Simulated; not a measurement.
# Mg3In, PBE with spin-orbit coupling: a self-consistent calculation at fixed positions

Program: an electronic-structure code (development build), plane waves with its own PAW datasets. The cell is a known structure type with other elements put in, at an estimated volume. It was generated, and needn't be a real material.

## Input

Lengths are in Å, energies in eV and positions fractional. Keys for the starting density, mixing and convergence are left out.

```yaml
crystal:
  lattice:
    - [4.259432, 0.0, 0.0]
    - [0.0, 4.259432, 0.0]
    - [0.0, 0.0, 4.259432]
  atoms:
    - { symbol: Mg, position: [0.0, 0.5, 0.5] }
    - { symbol: Mg, position: [0.5, 0.0, 0.5] }
    - { symbol: Mg, position: [0.5, 0.5, 0.0] }
    - { symbol: In, position: [0.0, 0.0, 0.0] }
kpoints:
  mp_grid: { grid: [4, 4, 4], shift: [0.0, 0.0, 0.0] }
magnetization:
  noncollinear: true
  spin_orbit: true
scf:
  occupations: { method: methfessel_paxton, width: 0.0127 }
hamiltonian:
  pseudopotentials: { kind: paw_fr }
  xc: pbe
basis:
  ecutwfc: 420
```

## Result

- Free energy: -11371.2220 eV per cell, -2842.8055 eV per atom (its zero depends on the PAW datasets)
- Energy extrapolated to zero smearing: -11371.2219 eV per cell
- Valence electrons: 43
- k-points at the start of the run: 10
- Spin: spinor wavefunctions, with every site's spin moment under 0.01 μB

Electrons near each atom are the smooth valence density's integral over a sphere (radii in Å: Mg 1.40, In 1.40). The spheres may overlap, only waves up to 11 Å⁻¹ are summed, and the values aren't ionic charges.

| Atom | Electrons |
|---|---|
| Mg 1 | 9.03 |
| Mg 2 | 9.03 |
| Mg 3 | 9.03 |
| In 4 | 11.60 |

Long-wave Fourier components of the smooth valence density, as its integral over the cell times exp(-iG·r), in electrons:

| h k l | d, Å | Re | Im |
|---|---|---|---|
| 0 0 1 | 4.259 | 1.54 | 0.00 |
| 0 1 0 | 4.259 | 1.54 | 0.00 |
| 1 0 0 | 4.259 | 1.54 | 0.00 |
| 0 1 1 | 3.012 | 0.50 | 0.00 |
| 0 1 -1 | 3.012 | 0.50 | 0.00 |
| 1 0 1 | 3.012 | 0.50 | 0.00 |
| 1 0 -1 | 3.012 | 0.50 | 0.00 |
| 1 1 0 | 3.012 | 0.50 | 0.00 |
| 1 -1 0 | 3.012 | 0.50 | 0.00 |
| 1 1 1 | 2.459 | 25.4 | 0.00 |
| 1 1 -1 | 2.459 | 25.4 | 0.00 |
| 1 -1 1 | 2.459 | 25.4 | 0.00 |
| 1 -1 -1 | 2.459 | 25.4 | 0.00 |
| 0 0 2 | 2.130 | 22.9 | 0.00 |

This state isn't known to be the ground state.
